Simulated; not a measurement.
# F6MnRb2Na, PBE: a self-consistent calculation at fixed positions

Program: an electronic-structure code (development build), plane waves with its own PAW datasets. The cell matches entry 1532271 of the Crystallography Open Database, at 1.016 times its volume per atom.

## Input

Lengths are in Å, energies in eV and positions fractional. Keys for the starting density, mixing and convergence are left out.

```yaml
crystal:
  lattice:
    - [0.0, 5.947413, 0.0]
    - [5.947413, 0.0, 0.0]
    - [2.973707, 2.973707, -4.353728]
  atoms:
    - { symbol: F, position: [0.231, 0.231, 0.538] }
    - { symbol: F, position: [0.769, 0.769, 0.462] }
    - { symbol: Mn, position: [0.0, 0.0, 0.0] }
    - { symbol: Rb, position: [0.75, 0.25, 0.5] }
    - { symbol: Rb, position: [0.25, 0.75, 0.5] }
    - { symbol: F, position: [0.221, 0.221, 0.0] }
    - { symbol: F, position: [0.221, 0.779, 0.0] }
    - { symbol: F, position: [0.779, 0.779, 0.0] }
    - { symbol: F, position: [0.779, 0.221, 0.0] }
    - { symbol: Na, position: [0.5, 0.5, 0.0] }
kpoints:
  mp_grid: { grid: [4, 4, 4], shift: [0.0, 0.0, 0.0] }
magnetization:
  spin_polarized: false
scf:
  occupations: { method: fermi_dirac }
  lower_state_search: "off"
hamiltonian:
  pseudopotentials: { kind: paw }
  xc: pbe
basis:
  ecutwfc: 420
```

## Result

- Free energy: -16779.0311 eV per cell, -1677.9031 eV per atom (its zero depends on the PAW datasets)
- Energy extrapolated to zero smearing: -16778.8445 eV per cell
- Valence electrons: 84
- k-points at the start of the run: 13
- Spin: not polarised

Electrons near each atom are the smooth valence density's integral over a sphere (radii in Å: F 0.96, Mn 1.40, Rb 1.40, Na 1.40). The spheres may overlap, only waves up to 11 Å⁻¹ are summed, and the values aren't ionic charges.

| Atom | Electrons |
|---|---|
| F 1 | 6.69 |
| F 2 | 6.69 |
| Mn 3 | 15.61 |
| Rb 4 | 7.47 |
| Rb 5 | 7.47 |
| F 6 | 6.73 |
| F 7 | 6.73 |
| F 8 | 6.73 |
| F 9 | 6.73 |
| Na 10 | 8.33 |

Long-wave Fourier components of the smooth valence density, as the integral over the cell of the density times exp(-iG·r), in electrons:

| h k l | d, Å | Re | Im |
|---|---|---|---|
| 0 1 0 | 4.911 | 11.1 | 0.00 |
| 1 0 0 | 4.911 | 11.1 | 0.00 |
| 0 1 1 | 4.911 | 11.1 | 0.00 |
| 1 0 1 | 4.911 | 11.1 | 0.00 |
| 0 0 1 | 4.354 | 20.6 | 0.00 |
| 1 1 1 | 4.205 | 21.1 | 0.00 |
| 1 -1 0 | 4.205 | 21.1 | 0.00 |
| 1 1 0 | 3.025 | 15.3 | 0.00 |
| 1 1 2 | 3.025 | 15.3 | 0.00 |
| 1 -1 1 | 3.025 | 15.3 | 0.00 |
| 1 -1 -1 | 3.025 | 15.3 | 0.00 |
| 0 2 1 | 2.974 | 15.5 | 0.00 |
| 2 0 1 | 2.974 | 15.5 | 0.00 |
| 0 1 -1 | 2.608 | 3.22 | 0.00 |

This state isn't known to be the ground state. Spin polarisation was switched off, and a magnetic state may lie much lower.
